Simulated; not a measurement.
# Pd, HSE06: a self-consistent calculation at fixed positions

Program: an electronic-structure code (development build), plane waves with its own PAW datasets. The cell is a known structure type with other elements put in, then strained and with its atoms displaced. It was generated, and needn't be a real material.

## Input

Lengths are in Å, energies in eV and positions fractional. Keys for the starting density, mixing and convergence are left out.

```yaml
crystal:
  lattice:
    - [-1.585888, 1.563052, 1.311202]
    - [1.574661, -1.594113, 1.335243]
    - [1.626404, 1.634629, -1.348852]
  atoms:
    - { symbol: Pd, position: [0.015231, 0.987677, 5.8e-05] }
kpoints:
  mp_grid: { grid: [5, 5, 5], shift: [0, 0, 0] }
magnetization:
  spin_polarized: false
scf:
  occupations: { method: gaussian, width: 0.1971 }
hamiltonian:
  pseudopotentials: { kind: paw }
  xc: hse06
basis:
  ecutwfc: 420
```

## Result

The hybrid ran on the mesh above. Its free energy and density were then corrected to a 9×9×8 mesh, by adding the change that a PBE run showed between the two meshes.

- Free energy: -6975.1094 eV per cell, -6975.1094 eV per atom (its zero depends on the PAW datasets)
- Valence electrons: 18
- k-points at the start of the run: 63
- Spin: not polarised

Electrons near each atom are the smooth valence density's integral over a sphere (radii in Å: Pd 1.40). The spheres may overlap, only waves up to 11 Å⁻¹ are summed, and the values aren't ionic charges.

| Atom | Electrons |
|---|---|
| Pd 1 | 17.60 |

Long-wave Fourier components of the smooth valence density, as its integral over the cell times exp(-iG·r), in electrons:

| h k l | d, Å | Re | Im |
|---|---|---|---|
| 0 0 1 | 2.291 | 8.89 | 0.00 |
| 1 -1 0 | 2.234 | 8.50 | -1.49 |
| 0 1 -1 | 2.062 | 7.72 | 0.60 |
| 1 0 -1 | 2.047 | 7.64 | -0.73 |
| 0 1 0 | 2.031 | 7.56 | 0.59 |
| 1 0 0 | 2.015 | 7.48 | -0.72 |
| 1 -1 -1 | 1.600 | 4.86 | -0.85 |
| 1 -1 1 | 1.598 | 4.84 | -0.85 |
| 1 1 -1 | 1.323 | 2.97 | -0.05 |
| 0 1 -2 | 1.281 | 2.60 | 0.20 |
| 1 0 -2 | 1.278 | 2.58 | -0.25 |
| 0 1 1 | 1.259 | 2.44 | 0.19 |
| 1 -2 1 | 1.257 | 2.37 | -0.61 |
| 1 0 1 | 1.255 | 2.42 | -0.23 |

This state isn't known to be the ground state.
